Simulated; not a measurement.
# SnSe4Cu2Hg, a composed functional: a self-consistent calculation at fixed positions

Program: an electronic-structure code (development build), plane waves with its own PAW datasets. The cell is strained, with displaced atoms. It was generated, and needn't be a real material.

## Input

Lengths are in Å, energies in eV and positions fractional. Keys for the starting density, mixing and convergence are left out.

```yaml
crystal:
  lattice:
    - [0.072644, 5.787949, 0.158054]
    - [5.99274, 0.072644, -0.034451]
    - [3.066435, 2.775492, -5.905805]
  atoms:
    - { symbol: Sn, position: [0.508563, 0.52356, 0.962964] }
    - { symbol: Se, position: [0.417547, 0.409109, 0.733163] }
    - { symbol: Se, position: [0.586549, 0.162279, 0.253455] }
    - { symbol: Se, position: [0.87004, 0.868133, 0.737666] }
    - { symbol: Se, position: [0.136275, 0.612102, 0.246045] }
    - { symbol: Cu, position: [0.779991, 0.239507, 0.504741] }
    - { symbol: Cu, position: [0.245599, 0.802246, 0.488843] }
    - { symbol: Hg, position: [0.000562, 0.002372, 0.005513] }
kpoints:
  mp_grid: { grid: [4, 4, 3], shift: [0.5, 0.5, 0.0] }
magnetization:
  spin_polarized: false
scf:
  occupations: { method: fermi_dirac }
  lower_state_search: "off"
hamiltonian:
  pseudopotentials: { kind: paw }
  xc: { exchange: { rpw86: 0.42, b88: 0.58 }, correlation: lda }
basis:
  ecutwfc: 420
```

## Result

- Free energy: -55541.1094 eV per cell, -6942.6387 eV per atom (its zero depends on the PAW datasets)
- Energy extrapolated to zero smearing: -55541.1045 eV per cell
- Valence electrons: 136
- k-points at the start of the run: 24
- Spin: not polarised

Electrons near each atom are the smooth valence density's integral over a sphere (radii in Å: Sn 1.40, Se 1.40, Cu 1.40, Hg 1.40). The spheres may overlap, only waves up to 11 Å⁻¹ are summed, and the values aren't ionic charges.

| Atom | Electrons |
|---|---|
| Sn 1 | 12.57 |
| Se 2 | 15.24 |
| Se 3 | 15.14 |
| Se 4 | 15.21 |
| Se 5 | 15.11 |
| Cu 6 | 18.45 |
| Cu 7 | 18.39 |
| Hg 8 | 18.58 |

Long-wave Fourier components of the smooth valence density, as its integral over the cell times exp(-iG·r), in electrons:

| h k l | d, Å | Re | Im |
|---|---|---|---|
| 0 0 1 | 5.961 | -8.80 | 1.24 |
| 0 1 1 | 5.380 | -4.92 | 0.27 |
| 0 1 0 | 5.327 | 6.80 | 0.40 |
| 1 0 0 | 5.314 | 3.95 | 0.19 |
| 1 0 1 | 5.096 | -5.14 | -2.50 |
| 1 1 1 | 4.213 | -5.66 | 8.83 |
| 1 -1 0 | 4.109 | -4.30 | -5.23 |
| 1 1 0 | 3.491 | 57.5 | 37.8 |
| 1 -1 -1 | 3.459 | 53.3 | -45.4 |
| 1 1 2 | 3.393 | 52.3 | -50.3 |
| 1 0 -1 | 3.360 | 9.73 | 2.47 |
| 0 1 2 | 3.331 | 13.5 | -2.54 |
| 1 -1 1 | 3.312 | 45.2 | 49.6 |
| 0 1 -1 | 3.293 | 2.72 | 4.16 |

This state isn't known to be the ground state.
